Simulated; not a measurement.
# Li4Ti4O8, PBE +U: a self-consistent calculation at fixed positions

Program: an electronic-structure code (development build), plane waves with its own PAW datasets. The cell is a known structure type with other elements put in, at an estimated volume. It was generated, and needn't be a real material.

## Input

Lengths are in Å, energies in eV and positions fractional. Keys for the starting density, mixing and convergence are left out.

```yaml
crystal:
  lattice:
    - [2.80632758, 0.0, 5.74767045]
    - [0.0, 4.55053065, 0.0]
    - [2.80632758, 0.0, -5.74767045]
  atoms:
    - { symbol: Li, position: [0.1875, 0.25, 0.0625] }
    - { symbol: Li, position: [0.6875, 0.25, 0.5625] }
    - { symbol: Li, position: [0.3125, 0.75, 0.4375] }
    - { symbol: Li, position: [0.8125, 0.75, 0.9375] }
    - { symbol: Ti, position: [0.4465, 0.25, 0.8035] }
    - { symbol: Ti, position: [0.9465, 0.25, 0.3035] }
    - { symbol: Ti, position: [0.0535, 0.75, 0.6965] }
    - { symbol: Ti, position: [0.5535, 0.75, 0.1965] }
    - { symbol: O, position: [0.193, 0.75, 0.057] }
    - { symbol: O, position: [0.693, 0.75, 0.557] }
    - { symbol: O, position: [0.307, 0.25, 0.443] }
    - { symbol: O, position: [0.807, 0.25, 0.943] }
    - { symbol: O, position: [0.425, 0.75, 0.825] }
    - { symbol: O, position: [0.925, 0.75, 0.325] }
    - { symbol: O, position: [0.075, 0.25, 0.675] }
    - { symbol: O, position: [0.575, 0.25, 0.175] }
kpoints:
  mp_grid: { grid: [4, 4, 4], shift: [0.0, 0.0, 0.0] }
magnetization:
  spin_polarized: true
scf:
  occupations: { method: fermi_dirac }
hamiltonian:
  pseudopotentials: { kind: paw }
  xc: pbe
  hubbard: { projectors: atomic, sites: [{ species: Ti, l: d, u_eff: 6.14 }] }
total_charge: -1
basis:
  ecutwfc: 420
```

## Result

- Free energy: -15339.6410 eV per cell, -958.7276 eV per atom (its zero depends on the PAW datasets)
- Energy extrapolated to zero smearing: -15339.6114 eV per cell
- Valence electrons: 109
- k-points at the start of the run: 21
- Spin: collinear
- Total spin moment of the cell: about 5.0 μB

Electrons near each atom are the smooth valence density's integral over a sphere (radii in Å: Li 1.40, Ti 1.40, O 0.95). The spheres may overlap, only waves up to 11 Å⁻¹ are summed, and the values aren't ionic charges. The spin moments are the program's own, from other spheres that don't overlap.

| Atom | Electrons | Spin moment, μB |
|---|---|---|
| Li 1 | 3.43 | 0.00 |
| Li 2 | 3.43 | 0.00 |
| Li 3 | 3.43 | 0.00 |
| Li 4 | 3.43 | 0.00 |
| Ti 5 | 12.03 | 0.83 |
| Ti 6 | 12.03 | 0.83 |
| Ti 7 | 12.03 | 0.83 |
| Ti 8 | 12.03 | 0.83 |
| O 9 | 5.86 | -0.01 |
| O 10 | 5.86 | -0.01 |
| O 11 | 5.86 | -0.01 |
| O 12 | 5.86 | -0.01 |
| O 13 | 5.84 | -0.03 |
| O 14 | 5.84 | -0.03 |
| O 15 | 5.84 | -0.03 |
| O 16 | 5.84 | -0.03 |

Long-wave Fourier components of the smooth valence density, as its integral over the cell times exp(-iG·r), in electrons:

| h k l | d, Å | Re | Im |
|---|---|---|---|
| 1 0 -1 | 5.748 | -21.5 | 0.00 |
| 1 1 -1 | 3.568 | 23.3 | 0.00 |
| 1 -1 -1 | 3.568 | -23.3 | 0.00 |
| 2 0 -2 | 2.874 | -3.30 | 0.00 |
| 0 0 2 | 2.522 | -11.9 | 0.00 |
| 2 0 0 | 2.522 | 11.9 | 0.00 |
| 2 1 -2 | 2.430 | -0.69 | 0.00 |
| 2 -1 -2 | 2.430 | 0.69 | 0.00 |
| 1 1 1 | 2.389 | 0.02 | 0.00 |
| 1 -1 1 | 2.389 | -0.02 | 0.00 |
| 0 2 0 | 2.275 | -58.4 | 0.00 |
| 0 1 2 | 2.206 | 7.05 | 0.00 |
| 0 1 -2 | 2.206 | -7.05 | 0.00 |
| 2 1 0 | 2.206 | 7.05 | 0.00 |

This state isn't known to be the ground state.
